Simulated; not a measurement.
# Na4OI2, RPBE: a self-consistent calculation at fixed positions

Program: an electronic-structure code (development build), plane waves with its own PAW datasets. The cell matches entry 9007749 of the Crystallography Open Database, at 1.027 times its volume per atom.

## Input

Lengths are in Å, energies in eV and positions fractional. Keys for the starting density, mixing and convergence are left out.

```yaml
crystal:
  lattice:
    - [-2.34818678, 2.34818678, 8.04083723]
    - [2.34818678, -2.34818678, 8.04083723]
    - [2.34818678, 2.34818678, -8.04083723]
  atoms:
    - { symbol: Na, position: [0.5, 0.0, 0.5] }
    - { symbol: Na, position: [0.0, 0.5, 0.5] }
    - { symbol: Na, position: [0.1429, 0.1429, 0.0] }
    - { symbol: Na, position: [0.8571, 0.8571, 0.0] }
    - { symbol: O, position: [0.0, 0.0, 0.0] }
    - { symbol: I, position: [0.3467, 0.3467, 0.0] }
    - { symbol: I, position: [0.6533, 0.6533, 0.0] }
kpoints:
  mp_grid: { grid: [4, 4, 5], shift: [0.5, 0.5, 0.0] }
magnetization:
  spin_polarized: false
scf:
  occupations: { method: fermi_dirac, width: 0.0926 }
hamiltonian:
  pseudopotentials: { kind: paw }
  xc: rpbe
basis:
  ecutwfc: 420
```

## Result

- Free energy: -21576.0381 eV per cell, -3082.2912 eV per atom (its zero depends on the PAW datasets)
- Energy extrapolated to zero smearing: -21576.0381 eV per cell
- Valence electrons: 76
- k-points at the start of the run: 26
- Spin: not polarised

Electrons near each atom are the smooth valence density's integral over a sphere (radii in Å: Na 1.40, O 0.95, I 1.40). The spheres may overlap, only waves up to 11 Å⁻¹ are summed, and the values aren't ionic charges.

| Atom | Electrons |
|---|---|
| Na 1 | 8.34 |
| Na 2 | 8.34 |
| Na 3 | 8.28 |
| Na 4 | 8.28 |
| O 5 | 5.59 |
| I 6 | 15.17 |
| I 7 | 15.17 |

Long-wave Fourier components of the smooth valence density, as its integral over the cell times exp(-iG·r), in electrons:

| h k l | d, Å | Re | Im |
|---|---|---|---|
| 1 1 -1 | 8.041 | 8.22 | 0.00 |
| 0 1 0 | 4.508 | -0.05 | 0.00 |
| 0 1 -1 | 4.508 | -0.05 | 0.00 |
| 1 0 0 | 4.508 | -0.05 | 0.00 |
| 1 0 -1 | 4.508 | -0.05 | 0.00 |
| 2 2 -2 | 4.020 | -12.0 | 0.00 |
| 2 1 -2 | 3.533 | 14.8 | 0.00 |
| 1 2 -2 | 3.533 | 14.8 | 0.00 |
| 1 2 -1 | 3.533 | 14.8 | 0.00 |
| 2 1 -1 | 3.533 | 14.8 | 0.00 |
| 0 0 1 | 3.321 | 27.0 | 0.00 |
| 1 -1 0 | 3.321 | 27.0 | 0.00 |
| 2 0 -1 | 3.069 | -18.9 | 0.00 |
| 0 2 -1 | 3.069 | -18.9 | 0.00 |

This state isn't known to be the ground state.
